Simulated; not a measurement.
# Al4C3BMg2, a composed functional: a self-consistent calculation at fixed positions

Program: an electronic-structure code (development build), plane waves with its own PAW datasets. The cell is a crystal's, with a point defect. It was generated, and needn't be a real material.

## Input

Lengths are in Å, energies in eV and positions fractional. Keys for the starting density, mixing and convergence are left out.

```yaml
crystal:
  lattice:
    - [5.21912, 3.055072, -0.065396]
    - [-1.643038, 2.887638, -0.01497]
    - [3.387649, 0.028867, 5.759086]
  atoms:
    - { symbol: Al, position: [0.475352, 0.205611, 0.386102] }
    - { symbol: Al, position: [0.957473, 0.710287, 0.365355] }
    - { symbol: Al, position: [0.024642, 0.345933, 0.633031] }
    - { symbol: Al, position: [0.538657, 0.831744, 0.628895] }
    - { symbol: C, position: [0.320523, 0.392052, 0.728814] }
    - { symbol: C, position: [0.770922, 0.940447, 0.721917] }
    - { symbol: C, position: [0.170615, 0.132629, 0.282224] }
    - { symbol: B, position: [0.682415, 0.61826, 0.26458] }
    - { symbol: Mg, position: [0.004465, 0.007997, 0.984289] }
    - { symbol: Mg, position: [0.501191, 0.486397, 0.0012] }
kpoints:
  mp_grid: { grid: [4, 6, 3], shift: [0.5, 0.5, 0.5] }
magnetization:
  spin_polarized: false
scf:
  occupations: { method: cold, width: 0.0297 }
  lower_state_search: "off"
hamiltonian:
  pseudopotentials: { kind: paw }
  xc: { exchange: rpw86, correlation: vwn5 }
basis:
  ecutwfc: 420
```

## Result

- Free energy: -7077.5483 eV per cell, -707.7548 eV per atom (its zero depends on the PAW datasets)
- Energy extrapolated to zero smearing: -7077.5485 eV per cell
- Valence electrons: 47
- k-points at the start of the run: 36
- Spin: not polarised

Electrons near each atom are the smooth valence density's integral over a sphere (radii in Å: Al 1.40, C 1.06, B 1.15, Mg 1.40). The spheres may overlap, only waves up to 11 Å⁻¹ are summed, and the values aren't ionic charges.

| Atom | Electrons |
|---|---|
| Al 1 | 3.10 |
| Al 2 | 3.15 |
| Al 3 | 2.82 |
| Al 4 | 3.53 |
| C 5 | 4.01 |
| C 6 | 4.10 |
| C 7 | 3.96 |
| B 8 | 3.27 |
| Mg 9 | 9.00 |
| Mg 10 | 9.07 |

Long-wave Fourier components of the smooth valence density, as its integral over the cell times exp(-iG·r), in electrons:

| h k l | d, Å | Re | Im |
|---|---|---|---|
| 0 0 1 | 5.783 | 10.1 | 1.86 |
| 1 0 0 | 5.407 | -0.46 | -0.26 |
| 1 0 1 | 5.310 | -0.94 | -1.04 |
| 1 0 -1 | 3.284 | 0.94 | 0.61 |
| 1 0 2 | 3.219 | 0.93 | 2.39 |
| 0 1 -1 | 3.200 | -0.51 | -1.35 |
| 0 1 0 | 3.186 | 0.93 | -2.47 |
| 2 0 1 | 3.023 | 8.39 | -1.42 |
| 1 1 0 | 2.926 | 10.3 | 1.20 |
| 1 -1 1 | 2.897 | 7.13 | -0.83 |
| 0 0 2 | 2.892 | 5.26 | 1.04 |
| 2 0 0 | 2.704 | 9.01 | -1.04 |
| 2 0 2 | 2.655 | 19.9 | 1.71 |
| 1 1 -1 | 2.631 | 21.1 | -0.74 |

This state isn't known to be the ground state.
